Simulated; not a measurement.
# BaF2, a composed functional: a self-consistent calculation at fixed positions

Program: an electronic-structure code (development build), plane waves with its own PAW datasets. The cell is strained, with displaced atoms. It was generated, and needn't be a real material.

## Input

Lengths are in Å, energies in eV and positions fractional. Keys for the starting density, mixing and convergence are left out.

```yaml
crystal:
  lattice:
    - [0.03245, 3.188427, 3.101805]
    - [3.25023, 0.01847, 3.115785]
    - [3.245743, 3.19792, 0.022957]
  atoms:
    - { symbol: Ba, position: [0.000347, 0.990811, 0.006254] }
    - { symbol: F, position: [0.25656, 0.250498, 0.246523] }
    - { symbol: F, position: [0.761636, 0.741362, 0.759802] }
kpoints:
  mp_grid: { grid: [5, 5, 5], shift: [0.5, 0.5, 0.0] }
magnetization:
  spin_polarized: false
scf:
  occupations: { method: fermi_dirac }
  lower_state_search: "off"
hamiltonian:
  pseudopotentials: { kind: paw }
  xc: { exchange: { b88: 0.52, rpw86: 0.48 }, correlation: pbe }
basis:
  ecutwfc: 420
```

## Result

- Free energy: -7619.7842 eV per cell, -2539.9281 eV per atom (its zero depends on the PAW datasets)
- Energy extrapolated to zero smearing: -7619.7842 eV per cell
- Valence electrons: 24
- k-points at the start of the run: 63
- Spin: not polarised

Electrons near each atom are the smooth valence density's integral over a sphere (radii in Å: Ba 1.40, F 0.96). The spheres may overlap, only waves up to 11 Å⁻¹ are summed, and the values aren't ionic charges.

| Atom | Electrons |
|---|---|
| Ba 1 | 7.32 |
| F 2 | 6.69 |
| F 3 | 6.69 |

Long-wave Fourier components of the smooth valence density, as its integral over the cell times exp(-iG·r), in electrons:

| h k l | d, Å | Re | Im |
|---|---|---|---|
| 1 1 1 | 3.688 | 4.42 | 0.09 |
| 0 1 0 | 3.660 | 4.37 | 0.26 |
| 0 0 1 | 3.652 | 5.23 | -0.19 |
| 1 0 0 | 3.639 | 4.89 | -0.03 |
| 0 1 1 | 3.232 | -7.67 | 0.01 |
| 1 0 1 | 3.184 | -7.62 | 0.73 |
| 1 1 0 | 3.097 | -7.67 | 0.56 |
| 1 1 2 | 2.278 | 10.8 | -0.69 |
| 1 -1 0 | 2.258 | 10.7 | -0.85 |
| 1 2 1 | 2.249 | 10.7 | -0.11 |
| 2 1 1 | 2.223 | 10.4 | -0.94 |
| 1 0 -1 | 2.223 | 10.5 | -0.27 |
| 0 1 -1 | 2.217 | 10.4 | 0.55 |
| 1 2 2 | 1.950 | 1.17 | 0.01 |

This state isn't known to be the ground state.
